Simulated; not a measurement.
# Au2Ag2Te8, a composed functional: a self-consistent calculation at fixed positions

Program: an electronic-structure code (development build), plane waves with its own PAW datasets. The cell matches entry 9000026 of the Crystallography Open Database, at 1.019 times its volume per atom.

## Input

Lengths are in Å, energies in eV and positions fractional. Keys for the starting density, mixing and convergence are left out.

```yaml
crystal:
  lattice:
    - [-3.093106, 0.0, 8.330275]
    - [0.0, 4.507991, 0.0]
    - [-8.995858, 0.0, 0.0]
  atoms:
    - { symbol: Au, position: [0.0, 0.0, 0.0] }
    - { symbol: Au, position: [0.5, 0.0, 0.5] }
    - { symbol: Ag, position: [0.25, 0.433, 0.25] }
    - { symbol: Ag, position: [0.75, 0.567, 0.75] }
    - { symbol: Te, position: [0.999, 0.031, 0.701] }
    - { symbol: Te, position: [0.501, 0.031, 0.799] }
    - { symbol: Te, position: [0.001, 0.969, 0.299] }
    - { symbol: Te, position: [0.499, 0.969, 0.201] }
    - { symbol: Te, position: [0.235, 0.425, 0.958] }
    - { symbol: Te, position: [0.265, 0.425, 0.542] }
    - { symbol: Te, position: [0.765, 0.575, 0.042] }
    - { symbol: Te, position: [0.735, 0.575, 0.458] }
kpoints:
  mp_grid: { grid: [2, 4, 2], shift: [0.0, 0.0, 0.5] }
magnetization:
  spin_polarized: false
scf:
  occupations: { method: fermi_dirac }
  lower_state_search: "off"
hamiltonian:
  pseudopotentials: { kind: paw }
  xc: { exchange: b88, correlation: pbe }
basis:
  ecutwfc: 420
```

## Result

- Free energy: -97609.1381 eV per cell, -8134.0948 eV per atom (its zero depends on the PAW datasets)
- Energy extrapolated to zero smearing: -97609.0850 eV per cell
- Valence electrons: 204
- k-points at the start of the run: 6
- Spin: not polarised

Electrons near each atom are the smooth valence density's integral over a sphere (radii in Å: Au 1.40, Ag 1.40, Te 1.40). The spheres may overlap, only waves up to 11 Å⁻¹ are summed, and the values aren't ionic charges.

| Atom | Electrons |
|---|---|
| Au 1 | 17.87 |
| Au 2 | 17.87 |
| Ag 3 | 18.09 |
| Ag 4 | 18.09 |
| Te 5 | 14.03 |
| Te 6 | 14.03 |
| Te 7 | 14.03 |
| Te 8 | 14.03 |
| Te 9 | 14.05 |
| Te 10 | 14.05 |
| Te 11 | 14.05 |
| Te 12 | 14.05 |

Long-wave Fourier components of the smooth valence density, as its integral over the cell times exp(-iG·r), in electrons:

| h k l | d, Å | Re | Im |
|---|---|---|---|
| 1 0 1 | 7.340 | 1.95 | 0.00 |
| 1 0 -1 | 5.104 | 40.1 | 0.00 |
| 0 1 0 | 4.508 | 6.11 | 0.00 |
| 0 0 2 | 4.217 | 0.96 | 0.00 |
| 2 0 0 | 4.165 | -0.41 | 0.00 |
| 0 1 1 | 3.976 | 1.68 | 0.00 |
| 0 1 -1 | 3.976 | -1.68 | 0.00 |
| 1 1 0 | 3.965 | -32.6 | 0.00 |
| 1 -1 0 | 3.965 | 32.6 | 0.00 |
| 1 1 1 | 3.841 | 27.0 | 0.00 |
| 1 -1 1 | 3.841 | 27.0 | 0.00 |
| 2 0 2 | 3.670 | -12.3 | 0.00 |
| 1 1 -1 | 3.379 | -4.98 | 0.00 |
| 1 -1 -1 | 3.379 | -4.98 | 0.00 |

This state isn't known to be the ground state.
